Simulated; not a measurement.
# CdBa2, a composed functional: a self-consistent calculation at fixed positions

Program: an electronic-structure code (development build), plane waves with its own PAW datasets. The cell is disordered. It was generated, and needn't be a real material.

## Input

Lengths are in Å, energies in eV and positions fractional. Keys for the starting density, mixing and convergence are left out.

```yaml
crystal:
  lattice:
    - [5.306737, -0.651306, 0.825319]
    - [-0.877697, 6.216933, -0.263799]
    - [-0.64637, 0.059836, 4.426662]
  atoms:
    - { symbol: Cd, position: [0.532206, 0.089318, 0.667596] }
    - { symbol: Ba, position: [0.90841, 0.708541, 0.66801] }
    - { symbol: Ba, position: [0.078836, 0.247514, 0.16619] }
kpoints:
  mp_grid: { grid: [4, 3, 4], shift: [0.0, 0.5, 0.0] }
magnetization:
  spin_polarized: false
scf:
  occupations: { method: fermi_dirac }
  lower_state_search: "off"
hamiltonian:
  pseudopotentials: { kind: paw }
  xc: { exchange: { pbe: 0.36, slater: 0.64 }, correlation: pbe }
basis:
  ecutwfc: 420
```

## Result

- Free energy: -19731.3716 eV per cell, -6577.1239 eV per atom (its zero depends on the PAW datasets)
- Energy extrapolated to zero smearing: -19731.3023 eV per cell
- Valence electrons: 40
- k-points at the start of the run: 26
- Spin: not polarised

Electrons near each atom are the smooth valence density's integral over a sphere (radii in Å: Cd 1.40, Ba 1.40). The spheres may overlap, only waves up to 11 Å⁻¹ are summed, and the values aren't ionic charges.

| Atom | Electrons |
|---|---|
| Cd 1 | 18.67 |
| Ba 2 | 7.33 |
| Ba 3 | 7.34 |

Long-wave Fourier components of the smooth valence density, as its integral over the cell times exp(-iG·r), in electrons:

| h k l | d, Å | Re | Im |
|---|---|---|---|
| 0 1 0 | 6.064 | 13.5 | -9.84 |
| 1 0 0 | 5.220 | -5.67 | 3.92 |
| 1 -1 0 | 4.597 | -10.9 | -6.27 |
| 0 0 1 | 4.474 | -8.11 | 14.4 |
| 0 1 -1 | 3.611 | -5.03 | -10.4 |
| 0 1 1 | 3.589 | -6.28 | 9.57 |
| 1 1 0 | 3.525 | -15.9 | 9.13 |
| 1 0 1 | 3.406 | 0.86 | -16.0 |
| 1 0 -1 | 3.387 | 13.3 | 8.81 |
| 1 -1 1 | 3.222 | 17.2 | -6.05 |
| 1 -1 -1 | 3.191 | -3.43 | 17.7 |
| 0 2 0 | 3.032 | -0.65 | -14.0 |
| 1 -2 0 | 2.984 | -14.3 | -9.05 |
| 1 1 1 | 2.769 | -6.64 | -15.2 |

This state isn't known to be the ground state.
